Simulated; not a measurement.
# Ca4B6Rh2, RPBE: a self-consistent calculation at fixed positions

Program: an electronic-structure code (development build), plane waves with its own PAW datasets. The cell is a known structure type with other elements put in, at an estimated volume. It was generated, and needn't be a real material.

## Input

Lengths are in Å, energies in eV and positions fractional. Keys for the starting density, mixing and convergence are left out.

```yaml
crystal:
  lattice:
    - [-3.72280974, 6.44317039, 0.0]
    - [3.72280974, 0.0, 3.87100571]
    - [3.72280974, 6.44317039, 0.0]
  atoms:
    - { symbol: Ca, position: [0.24885, 0.4977, 0.75115] }
    - { symbol: Ca, position: [0.75115, 0.5023, 0.24885] }
    - { symbol: Ca, position: [0.25, 0.5, 0.25] }
    - { symbol: Ca, position: [0.75, 0.5, 0.75] }
    - { symbol: B, position: [0.83667, 0.0, 0.32473] }
    - { symbol: B, position: [0.16333, 0.0, 0.67527] }
    - { symbol: B, position: [0.67527, 0.0, 0.16333] }
    - { symbol: B, position: [0.32473, 0.0, 0.83667] }
    - { symbol: B, position: [0.1618, 0.0, 0.1618] }
    - { symbol: B, position: [0.8382, 0.0, 0.8382] }
    - { symbol: Rh, position: [0.66668, 0.0, 0.66668] }
    - { symbol: Rh, position: [0.33332, 0.0, 0.33332] }
kpoints:
  mp_grid: { grid: [4, 5, 4], shift: [0.0, 0.5, 0.0] }
magnetization:
  spin_polarized: false
scf:
  occupations: { method: cold, width: 0.2602 }
  lower_state_search: "off"
hamiltonian:
  pseudopotentials: { kind: paw }
  xc: rpbe
basis:
  ecutwfc: 420
```

## Result

- Free energy: -21046.4762 eV per cell, -1753.8730 eV per atom (its zero depends on the PAW datasets)
- Energy extrapolated to zero smearing: -21046.4716 eV per cell
- Valence electrons: 92
- k-points at the start of the run: 27
- Spin: not polarised

Electrons near each atom are the smooth valence density's integral over a sphere (radii in Å: Ca 1.40, B 1.15, Rh 1.40). The spheres may overlap, only waves up to 11 Å⁻¹ are summed, and the values aren't ionic charges.

| Atom | Electrons |
|---|---|
| Ca 1 | 8.56 |
| Ca 2 | 8.56 |
| Ca 3 | 8.59 |
| Ca 4 | 8.59 |
| B 5 | 2.56 |
| B 6 | 2.56 |
| B 7 | 2.56 |
| B 8 | 2.56 |
| B 9 | 2.55 |
| B 10 | 2.55 |
| Rh 11 | 16.47 |
| Rh 12 | 16.47 |

Long-wave Fourier components of the smooth valence density, as its integral over the cell times exp(-iG·r), in electrons:

| h k l | d, Å | Re | Im |
|---|---|---|---|
| 1 0 1 | 6.443 | -12.2 | 0.00 |
| 0 0 1 | 4.954 | -11.4 | 0.00 |
| 0 1 1 | 4.954 | -11.4 | 0.00 |
| 1 0 0 | 4.954 | -11.4 | 0.00 |
| 1 -1 0 | 4.954 | -11.4 | 0.00 |
| 0 1 0 | 3.871 | 9.66 | 0.00 |
| 1 -1 -1 | 3.723 | 21.5 | 0.00 |
| 1 0 2 | 3.353 | 20.3 | 0.00 |
| 1 1 2 | 3.353 | 20.3 | 0.00 |
| 2 0 1 | 3.353 | 20.3 | 0.00 |
| 2 -1 1 | 3.353 | 20.3 | 0.00 |
| 1 1 1 | 3.318 | -9.64 | 0.00 |
| 1 -1 1 | 3.318 | -9.64 | 0.00 |
| 0 1 2 | 3.223 | 8.03 | 0.00 |

This state isn't known to be the ground state.
